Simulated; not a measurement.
# Sb4, a composed functional: a self-consistent calculation at fixed positions

Program: an electronic-structure code (development build), plane waves with its own PAW datasets. The cell is a known structure type with other elements put in, then strained and with its atoms displaced. It was generated, and needn't be a real material.

## Input

Lengths are in Å, energies in eV and positions fractional. Keys for the starting density, mixing and convergence are left out.

```yaml
crystal:
  lattice:
    - [4.774641, 0.0257, 0.044734]
    - [0.0257, 4.743942, -0.074442]
    - [0.044734, -0.074442, 4.757239]
  atoms:
    - { symbol: Sb, position: [0.002913, 0.512192, 0.473437] }
    - { symbol: Sb, position: [0.445744, 0.050145, 0.512033] }
    - { symbol: Sb, position: [0.511183, 0.516683, 0.010222] }
    - { symbol: Sb, position: [0.022007, 0.970603, 0.930176] }
kpoints:
  mp_grid: { grid: [2, 2, 2], shift: [0, 0, 0] }
magnetization:
  spin_polarized: false
scf:
  occupations: { method: gaussian, width: 0.0994 }
hamiltonian:
  pseudopotentials: { kind: paw }
  xc:
    exchange: pbe
    correlation: pbe
    exx: { coeff: 0.11, omega: 0.168 }
basis:
  ecutwfc: 420
```

## Result

The hybrid ran on the mesh above. Its free energy and density were then corrected to a 4×4×4 mesh, by adding the change that a PBE run showed between the two meshes.

- Free energy: -25944.0423 eV per cell, -6486.0106 eV per atom (its zero depends on the PAW datasets)
- Valence electrons: 60
- k-points at the start of the run: 8
- Spin: not polarised

Electrons near each atom are the smooth valence density's integral over a sphere (radii in Å: Sb 1.40). The spheres may overlap, only waves up to 11 Å⁻¹ are summed, and the values aren't ionic charges.

| Atom | Electrons |
|---|---|
| Sb 1 | 12.98 |
| Sb 2 | 12.99 |
| Sb 3 | 12.94 |
| Sb 4 | 12.99 |

Long-wave Fourier components of the smooth valence density, as its integral over the cell times exp(-iG·r), in electrons:

| h k l | d, Å | Re | Im |
|---|---|---|---|
| 1 0 0 | 4.774 | 0.59 | -4.96 |
| 0 0 1 | 4.755 | -0.94 | 3.18 |
| 0 1 0 | 4.742 | -0.70 | 0.65 |
| 0 1 -1 | 3.412 | -0.31 | -2.09 |
| 1 0 1 | 3.401 | -0.57 | 5.28 |
| 1 1 0 | 3.383 | -0.12 | -0.57 |
| 1 -1 0 | 3.345 | 1.50 | -9.15 |
| 1 0 -1 | 3.337 | -2.21 | 0.47 |
| 0 1 1 | 3.306 | -0.96 | 11.7 |
| 1 -1 1 | 2.783 | 31.4 | 7.09 |
| 1 1 -1 | 2.768 | 31.9 | -5.35 |
| 1 1 1 | 2.745 | 31.5 | 2.06 |
| 1 -1 -1 | 2.692 | 27.7 | -0.25 |
| 2 0 0 | 2.387 | 26.5 | 1.28 |

This state isn't known to be the ground state.
